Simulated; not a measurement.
# In12Co4, r2SCAN: a self-consistent calculation at fixed positions

Program: an electronic-structure code (development build), plane waves with its own PAW datasets. The cell is strained, with displaced atoms. It was generated, and needn't be a real material.

## Input

Lengths are in Å, energies in eV and positions fractional. Keys for the starting density, mixing and convergence are left out.

```yaml
crystal:
  lattice:
    - [6.789997, -0.012241, 0.099492]
    - [-0.012241, 6.810241, -0.00833]
    - [0.103246, -0.008644, 7.27077]
  atoms:
    - { symbol: In, position: [0.987232, 0.499731, 0.009349] }
    - { symbol: In, position: [0.995052, 0.503035, 0.488392] }
    - { symbol: In, position: [0.493936, 0.018094, 0.507924] }
    - { symbol: In, position: [0.505779, 0.988661, 0.0185] }
    - { symbol: Co, position: [0.354174, 0.350618, 0.996105] }
    - { symbol: Co, position: [0.169908, 0.867702, 0.491642] }
    - { symbol: Co, position: [0.647763, 0.647726, 0.985644] }
    - { symbol: Co, position: [0.858197, 0.161198, 0.490091] }
    - { symbol: In, position: [0.174458, 0.157577, 0.251057] }
    - { symbol: In, position: [0.341183, 0.658883, 0.755759] }
    - { symbol: In, position: [0.843442, 0.862055, 0.23297] }
    - { symbol: In, position: [0.638996, 0.35548, 0.745762] }
    - { symbol: In, position: [0.676863, 0.347968, 0.261594] }
    - { symbol: In, position: [0.817341, 0.850897, 0.746694] }
    - { symbol: In, position: [0.329855, 0.661452, 0.224156] }
    - { symbol: In, position: [0.153203, 0.144282, 0.770138] }
kpoints:
  mp_grid: { grid: [3, 3, 3], shift: [0.5, 0.5, 0.5] }
magnetization:
  spin_polarized: false
scf:
  occupations: { method: fermi_dirac }
  lower_state_search: "off"
hamiltonian:
  pseudopotentials: { kind: paw }
  xc: r2scan
basis:
  ecutwfc: 500
```

## Result

- Free energy: -87867.1734 eV per cell, -5491.6983 eV per atom (its zero depends on the PAW datasets)
- Energy extrapolated to zero smearing: -87867.0584 eV per cell
- Valence electrons: 224
- k-points at the start of the run: 14
- Spin: not polarised

Electrons near each atom are the smooth valence density's integral over a sphere (radii in Å: In 1.40, Co 1.39). The spheres may overlap, only waves up to 11 Å⁻¹ are summed, and the values aren't ionic charges.

| Atom | Electrons |
|---|---|
| In 1 | 11.55 |
| In 2 | 11.52 |
| In 3 | 11.59 |
| In 4 | 11.59 |
| Co 5 | 16.72 |
| Co 6 | 16.67 |
| Co 7 | 16.84 |
| Co 8 | 16.74 |
| In 9 | 11.56 |
| In 10 | 11.48 |
| In 11 | 11.45 |
| In 12 | 11.53 |
| In 13 | 11.50 |
| In 14 | 11.50 |
| In 15 | 11.53 |
| In 16 | 11.46 |

Long-wave Fourier components of the smooth valence density, as its integral over the cell times exp(-iG·r), in electrons:

| h k l | d, Å | Re | Im |
|---|---|---|---|
| 0 0 1 | 7.269 | 3.46 | -2.15 |
| 0 1 0 | 6.810 | 1.74 | -1.80 |
| 1 0 0 | 6.788 | -2.91 | -0.45 |
| 1 0 1 | 5.034 | -35.7 | -5.90 |
| 0 1 -1 | 4.975 | -33.2 | 7.37 |
| 0 1 1 | 4.964 | -37.6 | 3.56 |
| 1 0 -1 | 4.891 | -33.0 | 5.64 |
| 1 -1 0 | 4.816 | 3.96 | -1.21 |
| 1 1 0 | 4.799 | 5.17 | -6.54 |
| 1 -1 1 | 4.056 | 38.9 | 11.4 |
| 1 1 1 | 4.040 | -35.1 | 3.26 |
| 1 -1 -1 | 3.974 | 39.9 | -2.74 |
| 1 1 -1 | 3.971 | -36.4 | 3.53 |
| 0 0 2 | 3.634 | 20.5 | 2.43 |

This state isn't known to be the ground state.
